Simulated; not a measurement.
# Ge4Zn2La4, a composed functional: a self-consistent calculation at fixed positions

Program: an electronic-structure code (development build), plane waves with its own PAW datasets. The cell is disordered. It was generated, and needn't be a real material.

## Input

Lengths are in Å, energies in eV and positions fractional. Keys for the starting density, mixing and convergence are left out.

```yaml
crystal:
  lattice:
    - [5.596108, 0.536535, 0.980837]
    - [-0.653774, 7.192066, -0.126028]
    - [0.297595, -0.311846, 6.077422]
  atoms:
    - { symbol: Ge, position: [0.397082, 0.712192, 0.111686] }
    - { symbol: Ge, position: [0.827649, 0.893301, 0.295736] }
    - { symbol: Ge, position: [0.016299, 0.084731, 0.670407] }
    - { symbol: Ge, position: [0.165992, 0.844601, 0.865169] }
    - { symbol: Zn, position: [0.729702, 0.903198, 0.924675] }
    - { symbol: Zn, position: [0.084854, 0.435712, 0.572569] }
    - { symbol: La, position: [0.919548, 0.518288, 0.064842] }
    - { symbol: La, position: [0.524549, 0.150438, 0.638955] }
    - { symbol: La, position: [0.234457, 0.146893, 0.196868] }
    - { symbol: La, position: [0.580273, 0.623755, 0.603592] }
kpoints:
  mp_grid: { grid: [3, 3, 3], shift: [0.0, 0.0, 0.0] }
magnetization:
  spin_polarized: false
scf:
  occupations: { method: fermi_dirac }
  lower_state_search: "off"
hamiltonian:
  pseudopotentials: { kind: paw }
  xc: { exchange: { rpbe: 0.69, pbe: 0.31 }, correlation: lyp }
basis:
  ecutwfc: 420
```

## Result

- Free energy: -48846.3035 eV per cell, -4884.6303 eV per atom (its zero depends on the PAW datasets)
- Energy extrapolated to zero smearing: -48846.1650 eV per cell
- Valence electrons: 124
- k-points at the start of the run: 14
- Spin: not polarised

Electrons near each atom are the smooth valence density's integral over a sphere (radii in Å: Ge 1.40, Zn 1.40, La 1.40). The spheres may overlap, only waves up to 11 Å⁻¹ are summed, and the values aren't ionic charges.

| Atom | Electrons |
|---|---|
| Ge 1 | 13.02 |
| Ge 2 | 13.08 |
| Ge 3 | 13.19 |
| Ge 4 | 13.27 |
| Zn 5 | 11.67 |
| Zn 6 | 11.31 |
| La 7 | 8.33 |
| La 8 | 8.41 |
| La 9 | 8.36 |
| La 10 | 8.34 |

Long-wave Fourier components of the smooth valence density, as its integral over the cell times exp(-iG·r), in electrons:

| h k l | d, Å | Re | Im |
|---|---|---|---|
| 0 1 0 | 7.202 | 19.8 | 19.8 |
| 0 0 1 | 5.934 | 6.47 | 10.3 |
| 1 0 0 | 5.573 | 15.3 | -2.35 |
| 0 1 -1 | 4.758 | -1.04 | 18.3 |
| 1 0 1 | 4.585 | -0.78 | 3.48 |
| 1 1 0 | 4.446 | -1.09 | -2.33 |
| 0 1 1 | 4.420 | 14.9 | 28.4 |
| 1 -1 0 | 4.370 | 12.1 | 16.6 |
| 1 -1 1 | 3.945 | -4.88 | -9.26 |
| 1 1 1 | 3.794 | 10.4 | 7.49 |
| 1 0 -1 | 3.686 | -10.7 | -10.5 |
| 0 2 0 | 3.601 | 5.96 | 4.76 |
| 1 1 -1 | 3.362 | 3.67 | -11.5 |
| 1 -1 -1 | 3.206 | -12.9 | 0.37 |

This state isn't known to be the ground state.
